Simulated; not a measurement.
# TiSrLi2S4, a composed functional: a self-consistent calculation at fixed positions

Program: an electronic-structure code (development build), plane waves with its own PAW datasets. The cell is a known structure type with other elements put in, at an estimated volume. It was generated, and needn't be a real material.

## Input

Lengths are in Å, energies in eV and positions fractional. Keys for the starting density, mixing and convergence are left out.

```yaml
crystal:
  lattice:
    - [-3.20953525, 3.20953525, 3.81635303]
    - [3.20953525, -3.20953525, 3.81635303]
    - [3.20953525, 3.20953525, -3.81635303]
  atoms:
    - { symbol: Ti, position: [0.0, 0.0, 0.0] }
    - { symbol: Sr, position: [0.5, 0.5, 0.0] }
    - { symbol: Li, position: [0.25, 0.75, 0.5] }
    - { symbol: Li, position: [0.75, 0.25, 0.5] }
    - { symbol: S, position: [0.03526, 0.03526, 0.4132] }
    - { symbol: S, position: [0.96474, 0.37794, 0.0] }
    - { symbol: S, position: [0.62206, 0.62206, 0.5868] }
    - { symbol: S, position: [0.37794, 0.96474, 0.0] }
kpoints:
  mp_grid: { grid: [4, 4, 4], shift: [0.5, 0.5, 0.5] }
magnetization:
  spin_polarized: false
scf:
  occupations: { method: fermi_dirac }
  lower_state_search: "off"
hamiltonian:
  pseudopotentials: { kind: paw }
  xc: { exchange: { slater: 0.13, pbe: 0.87 }, correlation: pbe }
basis:
  ecutwfc: 420
```

## Result

- Free energy: -10018.3333 eV per cell, -1252.2917 eV per atom (its zero depends on the PAW datasets)
- Energy extrapolated to zero smearing: -10018.3333 eV per cell
- Valence electrons: 52
- k-points at the start of the run: 11
- Spin: not polarised

Electrons near each atom are the smooth valence density's integral over a sphere (radii in Å: Ti 1.40, Sr 1.40, Li 1.40, S 1.32). The spheres may overlap, only waves up to 11 Å⁻¹ are summed, and the values aren't ionic charges.

| Atom | Electrons |
|---|---|
| Ti 1 | 11.18 |
| Sr 2 | 8.05 |
| Li 3 | 3.00 |
| Li 4 | 3.00 |
| S 5 | 5.42 |
| S 6 | 5.42 |
| S 7 | 5.42 |
| S 8 | 5.42 |

Long-wave Fourier components of the smooth valence density, as its integral over the cell times exp(-iG·r), in electrons:

| h k l | d, Å | Re | Im |
|---|---|---|---|
| 0 1 0 | 4.913 | 4.83 | 0.00 |
| 0 1 -1 | 4.913 | 4.83 | 0.00 |
| 1 0 0 | 4.913 | 4.83 | 0.00 |
| 1 0 -1 | 4.913 | 4.83 | 0.00 |
| 0 0 1 | 4.539 | 12.7 | 0.00 |
| 1 -1 0 | 4.539 | 12.7 | 0.00 |
| 1 1 -1 | 3.816 | 1.99 | 0.00 |
| 1 -1 -1 | 3.209 | 6.20 | 0.00 |
| 1 -1 1 | 3.209 | 6.20 | 0.00 |
| 0 2 -1 | 2.921 | 14.8 | 7.99 |
| 1 1 0 | 2.921 | 14.8 | -7.99 |
| 1 1 -2 | 2.921 | 14.8 | -7.99 |
| 2 0 -1 | 2.921 | 14.8 | 7.99 |
| 0 1 1 | 2.687 | 1.59 | -3.88 |

This state isn't known to be the ground state.
